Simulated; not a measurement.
# K2TeBr6, r2SCAN: a self-consistent calculation at fixed positions

Program: an electronic-structure code (development build), plane waves with its own PAW datasets. The cell is disordered. It was generated, and needn't be a real material.

## Input

Lengths are in Å, energies in eV and positions fractional. Keys for the starting density, mixing and convergence are left out.

```yaml
crystal:
  lattice:
    - [6.894045, -0.7643, -0.775093]
    - [-0.270165, 7.75919, -0.220168]
    - [0.103622, -0.083143, 6.185014]
  atoms:
    - { symbol: K, position: [0.163277, 0.065219, 0.760786] }
    - { symbol: K, position: [0.618562, 0.779503, 0.708902] }
    - { symbol: Te, position: [0.38318, 0.395809, 0.368225] }
    - { symbol: Br, position: [0.052612, 0.601436, 0.503011] }
    - { symbol: Br, position: [0.588563, 0.364001, 0.935869] }
    - { symbol: Br, position: [0.868814, 0.256582, 0.283783] }
    - { symbol: Br, position: [0.407929, 0.004262, 0.280835] }
    - { symbol: Br, position: [0.885258, 0.865009, 0.232286] }
    - { symbol: Br, position: [0.214271, 0.567944, 0.961683] }
kpoints:
  mp_grid: { grid: [3, 3, 3], shift: [0.0, 0.0, 0.0] }
magnetization:
  spin_polarized: false
scf:
  occupations: { method: fermi_dirac, width: 0.0193 }
  lower_state_search: "off"
hamiltonian:
  pseudopotentials: { kind: paw }
  xc: r2scan
basis:
  ecutwfc: 500
```

## Result

- Free energy: -26841.4388 eV per cell, -2982.3821 eV per atom (its zero depends on the PAW datasets)
- Energy extrapolated to zero smearing: -26841.4339 eV per cell
- Valence electrons: 76
- k-points at the start of the run: 14
- Spin: not polarised

Electrons near each atom are the smooth valence density's integral over a sphere (radii in Å: K 1.40, Te 1.40, Br 1.40). The spheres may overlap, only waves up to 11 Å⁻¹ are summed, and the values aren't ionic charges.

| Atom | Electrons |
|---|---|
| K 1 | 7.77 |
| K 2 | 7.78 |
| Te 3 | 13.71 |
| Br 4 | 5.90 |
| Br 5 | 5.94 |
| Br 6 | 5.88 |
| Br 7 | 5.98 |
| Br 8 | 5.93 |
| Br 9 | 5.94 |

Long-wave Fourier components of the smooth valence density, as its integral over the cell times exp(-iG·r), in electrons:

| h k l | d, Å | Re | Im |
|---|---|---|---|
| 0 1 0 | 7.678 | -7.38 | -4.31 |
| 1 0 0 | 6.875 | -6.72 | -10.3 |
| 0 0 1 | 6.150 | -7.09 | -8.81 |
| 1 -1 0 | 5.537 | 12.0 | -0.03 |
| 0 1 -1 | 4.937 | 12.4 | -3.60 |
| 1 0 -1 | 4.830 | 1.32 | 2.29 |
| 1 1 0 | 4.788 | -0.06 | 10.6 |
| 0 1 1 | 4.673 | -6.78 | 4.45 |
| 1 0 1 | 4.372 | 0.33 | 4.64 |
| 1 -1 -1 | 4.199 | -4.10 | -3.55 |
| 1 -1 1 | 4.035 | -4.34 | 0.11 |
| 1 1 -1 | 3.986 | -8.45 | -0.71 |
| 0 2 0 | 3.839 | 4.17 | 9.77 |
| 1 1 1 | 3.600 | 20.6 | -6.55 |

This state isn't known to be the ground state.
